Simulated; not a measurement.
# Hg4O8, a composed functional: a self-consistent calculation at fixed positions

Program: an electronic-structure code (development build), plane waves with its own PAW datasets. The cell is strained, with displaced atoms. It was generated, and needn't be a real material.

## Input

Lengths are in Å, energies in eV and positions fractional. Keys for the starting density, mixing and convergence are left out.

```yaml
crystal:
  lattice:
    - [4.468481, 5.50912, -0.111309]
    - [2.171671, -2.703326, 0.012791]
    - [-2.146425, 0.058005, -6.388745]
  atoms:
    - { symbol: Hg, position: [0.967936, 0.029163, 0.997818] }
    - { symbol: Hg, position: [0.495398, 0.046872, 0.98892] }
    - { symbol: Hg, position: [0.765059, 0.515497, 0.509288] }
    - { symbol: Hg, position: [0.246196, 0.515185, 0.512028] }
    - { symbol: O, position: [0.433709, 0.825918, 0.363432] }
    - { symbol: O, position: [0.901301, 0.866031, 0.333052] }
    - { symbol: O, position: [0.172791, 0.370818, 0.878642] }
    - { symbol: O, position: [0.702839, 0.355919, 0.886231] }
    - { symbol: O, position: [0.292897, 0.591883, 0.108188] }
    - { symbol: O, position: [0.839862, 0.684209, 0.133746] }
    - { symbol: O, position: [0.097736, 0.143991, 0.677538] }
    - { symbol: O, position: [0.583803, 0.200319, 0.648949] }
kpoints:
  mp_grid: { grid: [3, 6, 3], shift: [0.0, 0.5, 0.5] }
magnetization:
  spin_polarized: false
scf:
  occupations: { method: fermi_dirac }
  lower_state_search: "off"
hamiltonian:
  pseudopotentials: { kind: paw }
  xc: { exchange: b88, correlation: lda }
basis:
  ecutwfc: 420
```

## Result

- Free energy: -60381.6510 eV per cell, -5031.8042 eV per atom (its zero depends on the PAW datasets)
- Energy extrapolated to zero smearing: -60381.6315 eV per cell
- Valence electrons: 128
- k-points at the start of the run: 27
- Spin: not polarised

Electrons near each atom are the smooth valence density's integral over a sphere (radii in Å: Hg 1.40, O 0.95). The spheres may overlap, only waves up to 11 Å⁻¹ are summed, and the values aren't ionic charges.

| Atom | Electrons |
|---|---|
| Hg 1 | 19.00 |
| Hg 2 | 18.66 |
| Hg 3 | 18.69 |
| Hg 4 | 18.62 |
| O 5 | 5.51 |
| O 6 | 5.95 |
| O 7 | 5.97 |
| O 8 | 5.68 |
| O 9 | 5.55 |
| O 10 | 6.11 |
| O 11 | 5.82 |
| O 12 | 5.60 |

Long-wave Fourier components of the smooth valence density, as its integral over the cell times exp(-iG·r), in electrons:

| h k l | d, Å | Re | Im |
|---|---|---|---|
| 1 0 0 | 6.743 | 3.35 | 3.26 |
| 0 0 1 | 6.408 | 4.02 | 4.10 |
| 1 0 -1 | 5.305 | -0.85 | 3.19 |
| 1 0 1 | 4.183 | 2.82 | 0.77 |
| 2 0 0 | 3.371 | -4.67 | 7.60 |
| 2 0 -1 | 3.320 | 16.1 | 5.41 |
| 1 -1 0 | 3.300 | 0.05 | 1.94 |
| 0 1 -1 | 3.278 | 16.4 | -7.87 |
| 0 1 0 | 3.275 | -2.84 | -4.31 |
| 0 0 2 | 3.204 | 46.7 | -0.77 |
| 1 0 -2 | 3.198 | 0.20 | 3.48 |
| 1 -1 1 | 3.124 | 3.10 | -0.68 |
| 1 1 -1 | 2.799 | -1.96 | 4.53 |
| 1 -1 -1 | 2.775 | -0.84 | 3.92 |

This state isn't known to be the ground state.
